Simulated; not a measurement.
# AuCs, r2SCAN: a self-consistent calculation at fixed positions

Program: an electronic-structure code (development build), plane waves with its own PAW datasets. The cell is a known structure type with other elements put in, at an estimated volume. It was generated, and needn't be a real material.

## Input

Lengths are in Å, energies in eV and positions fractional. Keys for the starting density, mixing and convergence are left out.

```yaml
crystal:
  lattice:
    - [4.223719, 0.0, 0.0]
    - [0.0, 4.223719, 0.0]
    - [0.0, 0.0, 4.223719]
  atoms:
    - { symbol: Au, position: [0.0, 0.0, 0.0] }
    - { symbol: Cs, position: [0.5, 0.5, 0.5] }
kpoints:
  mp_grid: { grid: [4, 4, 4], shift: [0.0, 0.0, 0.0] }
magnetization:
  spin_polarized: false
scf:
  occupations: { method: fermi_dirac }
  lower_state_search: "off"
hamiltonian:
  pseudopotentials: { kind: paw }
  xc: r2scan
basis:
  ecutwfc: 500
```

## Result

- Free energy: -18850.1356 eV per cell, -9425.0678 eV per atom (its zero depends on the PAW datasets)
- Energy extrapolated to zero smearing: -18850.1356 eV per cell
- Valence electrons: 28
- k-points at the start of the run: 10
- Spin: not polarised

Electrons near each atom are the smooth valence density's integral over a sphere (radii in Å: Au 1.40, Cs 1.40). The spheres may overlap, only waves up to 11 Å⁻¹ are summed, and the values aren't ionic charges.

| Atom | Electrons |
|---|---|
| Au 1 | 17.81 |
| Cs 2 | 6.69 |

Long-wave Fourier components of the smooth valence density, as its integral over the cell times exp(-iG·r), in electrons:

| h k l | d, Å | Re | Im |
|---|---|---|---|
| 0 0 1 | 4.224 | 9.96 | 0.00 |
| 0 1 0 | 4.224 | 9.96 | 0.00 |
| 1 0 0 | 4.224 | 9.96 | 0.00 |
| 0 1 1 | 2.987 | 14.7 | 0.00 |
| 0 1 -1 | 2.987 | 14.7 | 0.00 |
| 1 0 1 | 2.987 | 14.7 | 0.00 |
| 1 0 -1 | 2.987 | 14.7 | 0.00 |
| 1 1 0 | 2.987 | 14.7 | 0.00 |
| 1 -1 0 | 2.987 | 14.7 | 0.00 |
| 1 1 1 | 2.439 | 7.72 | 0.00 |
| 1 1 -1 | 2.439 | 7.72 | 0.00 |
| 1 -1 1 | 2.439 | 7.72 | 0.00 |
| 1 -1 -1 | 2.439 | 7.72 | 0.00 |
| 0 0 2 | 2.112 | 8.60 | 0.00 |

This state isn't known to be the ground state.
